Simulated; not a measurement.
# CuSe, PBE +U: a self-consistent calculation at fixed positions

Program: an electronic-structure code (development build), plane waves with its own PAW datasets. The cell is a known structure type with other elements put in, at an estimated volume. It was generated, and needn't be a real material.

## Input

Lengths are in Å, energies in eV and positions fractional. Keys for the starting density, mixing and convergence are left out.

```yaml
crystal:
  lattice:
    - [0.0, 2.58575382, 2.58575382]
    - [2.58575382, 0.0, 2.58575382]
    - [2.58575382, 2.58575382, 0.0]
  atoms:
    - { symbol: Cu, position: [0.0, 0.0, 0.0], spin: 1.0 }
    - { symbol: Se, position: [0.5, 0.5, 0.5] }
kpoints:
  mp_grid: { grid: [6, 6, 6], shift: [0.0, 0.0, 0.0] }
magnetization:
  spin_polarized: true
scf:
  occupations: { method: fermi_dirac, width: 0.0271 }
hamiltonian:
  pseudopotentials: { kind: paw }
  xc: pbe
  hubbard:
    projectors: all-electron-ortho-atomic
    sites: [{ species: Cu, l: d, u_eff: 3.51 }]
basis:
  ecutwfc: 420
```

## Result

- Free energy: -12093.8634 eV per cell, -6046.9317 eV per atom (its zero depends on the PAW datasets)
- Energy extrapolated to zero smearing: -12093.8614 eV per cell
- Valence electrons: 35
- k-points at the start of the run: 16
- Spin: collinear, with every site's spin moment under 0.01 μB

Electrons near each atom are the smooth valence density's integral over a sphere (radii in Å: Cu 1.40, Se 1.40). The spheres may overlap, only waves up to 11 Å⁻¹ are summed, and the values aren't ionic charges.

| Atom | Electrons |
|---|---|
| Cu 1 | 18.46 |
| Se 2 | 15.02 |

Eigenvalues of the Hubbard occupation matrices (spin up; spin down):

- Cu 1 3d: 0.95 0.95 0.99 0.99 0.99; 0.95 0.95 0.99 0.99 0.99

Long-wave Fourier components of the smooth valence density, as the integral over the cell of the density times exp(-iG·r), in electrons:

| h k l | d, Å | Re | Im |
|---|---|---|---|
| 0 0 1 | 2.986 | 3.73 | 0.00 |
| 0 1 0 | 2.986 | 3.73 | 0.00 |
| 1 0 0 | 2.986 | 3.73 | 0.00 |
| 1 1 1 | 2.986 | 3.73 | 0.00 |
| 0 1 1 | 2.586 | 23.3 | 0.00 |
| 1 0 1 | 2.586 | 23.3 | 0.00 |
| 1 1 0 | 2.586 | 23.3 | 0.00 |
| 0 1 -1 | 1.828 | 17.7 | 0.00 |
| 1 0 -1 | 1.828 | 17.7 | 0.00 |
| 1 1 2 | 1.828 | 17.7 | 0.00 |
| 1 2 1 | 1.828 | 17.7 | 0.00 |
| 1 -1 0 | 1.828 | 17.7 | 0.00 |
| 2 1 1 | 1.828 | 17.7 | 0.00 |
| 0 1 2 | 1.559 | 3.14 | 0.00 |

This state isn't known to be the ground state.
